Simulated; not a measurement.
# Sr2IrO4, r2SCAN: a self-consistent calculation at fixed positions

Program: an electronic-structure code (development build), plane waves with its own PAW datasets. The cell is a known structure type with other elements put in, at an estimated volume. It was generated, and needn't be a real material.

## Input

Lengths are in Å, energies in eV and positions fractional. Keys for the starting density, mixing and convergence are left out.

```yaml
crystal:
  lattice:
    - [0.0, 3.858261, 0.0]
    - [3.858261, 0.0, 0.0]
    - [1.92913, 1.92913, -6.330099]
  atoms:
    - { symbol: Sr, position: [0.3538, 0.3538, 0.2924] }
    - { symbol: Sr, position: [0.6462, 0.6462, 0.7076] }
    - { symbol: Ir, position: [0.0, 0.0, 0.0] }
    - { symbol: O, position: [0.5, 0.0, 0.0] }
    - { symbol: O, position: [0.0, 0.5, 0.0] }
    - { symbol: O, position: [0.163, 0.163, 0.674] }
    - { symbol: O, position: [0.837, 0.837, 0.326] }
kpoints:
  mp_grid: { grid: [5, 5, 3], shift: [0.0, 0.0, 0.0] }
magnetization:
  spin_polarized: false
scf:
  occupations: { method: fermi_dirac }
  lower_state_search: "off"
hamiltonian:
  pseudopotentials: { kind: paw }
  xc: r2scan
basis:
  ecutwfc: 500
```

## Result

- Free energy: -21338.0446 eV per cell, -3048.2921 eV per atom (its zero depends on the PAW datasets)
- Energy extrapolated to zero smearing: -21337.9848 eV per cell
- Valence electrons: 61
- k-points at the start of the run: 24
- Spin: not polarised

Electrons near each atom are the smooth valence density's integral over a sphere (radii in Å: Sr 1.40, Ir 1.40, O 0.95). The spheres may overlap, only waves up to 11 Å⁻¹ are summed, and the values aren't ionic charges.

| Atom | Electrons |
|---|---|
| Sr 1 | 8.10 |
| Sr 2 | 8.10 |
| Ir 3 | 16.76 |
| O 4 | 5.87 |
| O 5 | 5.87 |
| O 6 | 5.68 |
| O 7 | 5.68 |

Long-wave Fourier components of the smooth valence density, as its integral over the cell times exp(-iG·r), in electrons:

| h k l | d, Å | Re | Im |
|---|---|---|---|
| 0 0 1 | 6.330 | 16.6 | 0.00 |
| 0 1 0 | 3.691 | 9.81 | 0.00 |
| 0 1 1 | 3.691 | 9.81 | 0.00 |
| 1 0 0 | 3.691 | 9.81 | 0.00 |
| 1 0 1 | 3.691 | 9.81 | 0.00 |
| 0 0 2 | 3.165 | 5.52 | 0.00 |
| 0 1 2 | 2.848 | 8.55 | 0.00 |
| 0 1 -1 | 2.848 | 8.55 | 0.00 |
| 1 0 2 | 2.848 | 8.55 | 0.00 |
| 1 0 -1 | 2.848 | 8.55 | 0.00 |
| 1 1 1 | 2.728 | 17.2 | 0.00 |
| 1 -1 0 | 2.728 | 17.2 | 0.00 |
| 1 1 2 | 2.505 | -5.41 | 0.00 |
| 1 -1 1 | 2.505 | -5.41 | 0.00 |

This state isn't known to be the ground state.
